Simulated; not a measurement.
# LiAl2O6Br, PBE: a self-consistent calculation at fixed positions

Program: an electronic-structure code (development build), plane waves with its own PAW datasets. The cell is a known structure type with other elements put in, then strained and with its atoms displaced. It was generated, and needn't be a real material.

## Input

Lengths are in Å, energies in eV and positions fractional. Keys for the starting density, mixing and convergence are left out.

```yaml
crystal:
  lattice:
    - [5.179914, 0.022957, -0.019761]
    - [-2.570075, 4.449205, 0.033487]
    - [-0.027729, 0.03825, 7.185208]
  atoms:
    - { symbol: Li, position: [0.02039, 0.005476, 0.97945] }
    - { symbol: Al, position: [0.376354, 0.685765, 0.99695] }
    - { symbol: Al, position: [0.616272, 0.284514, 0.027597] }
    - { symbol: O, position: [0.061177, 0.649293, 0.137863] }
    - { symbol: O, position: [0.373112, 0.333909, 0.149098] }
    - { symbol: O, position: [0.654061, 0.988693, 0.12612] }
    - { symbol: O, position: [0.349586, 0.991085, 0.846531] }
    - { symbol: O, position: [0.619132, 0.640731, 0.882683] }
    - { symbol: O, position: [0.037591, 0.362579, 0.911593] }
    - { symbol: Br, position: [0.958567, 0.011674, 0.493263] }
kpoints:
  mp_grid: { grid: [4, 4, 3], shift: [0.0, 0.5, 0.0] }
magnetization:
  spin_polarized: false
scf:
  occupations: { method: gaussian, width: 0.1901 }
  lower_state_search: "off"
hamiltonian:
  pseudopotentials: { kind: paw }
  xc: pbe
basis:
  ecutwfc: 420
```

## Result

- Free energy: -7460.9820 eV per cell, -746.0982 eV per atom (its zero depends on the PAW datasets)
- Energy extrapolated to zero smearing: -7460.8437 eV per cell
- Valence electrons: 52
- k-points at the start of the run: 24
- Spin: not polarised

Electrons near each atom are the smooth valence density's integral over a sphere (radii in Å: Li 1.40, Al 1.40, O 0.95, Br 1.40). The spheres may overlap, only waves up to 11 Å⁻¹ are summed, and the values aren't ionic charges.

| Atom | Electrons |
|---|---|
| Li 1 | 3.66 |
| Al 2 | 5.01 |
| Al 3 | 3.92 |
| O 4 | 5.41 |
| O 5 | 5.60 |
| O 6 | 5.67 |
| O 7 | 5.52 |
| O 8 | 5.63 |
| O 9 | 5.49 |
| Br 10 | 5.60 |

Long-wave Fourier components of the smooth valence density, as its integral over the cell times exp(-iG·r), in electrons:

| h k l | d, Å | Re | Im |
|---|---|---|---|
| 0 0 1 | 7.185 | 24.4 | -1.70 |
| 1 0 0 | 4.497 | 0.97 | -2.53 |
| 1 -1 0 | 4.462 | 2.97 | 3.19 |
| 0 1 0 | 4.460 | 4.00 | 0.01 |
| 1 0 -1 | 3.814 | -4.98 | -1.79 |
| 1 -1 -1 | 3.811 | -4.49 | 0.51 |
| 1 0 1 | 3.809 | -3.98 | -3.34 |
| 0 1 1 | 3.808 | -5.61 | 1.41 |
| 0 1 -1 | 3.772 | -3.06 | -0.78 |
| 1 -1 1 | 3.770 | -3.42 | 2.15 |
| 0 0 2 | 3.592 | 5.83 | 0.04 |
| 1 -1 -2 | 2.815 | 4.12 | 1.74 |
| 0 1 2 | 2.812 | 1.42 | -1.14 |
| 1 0 -2 | 2.809 | 5.80 | 2.00 |

This state isn't known to be the ground state.
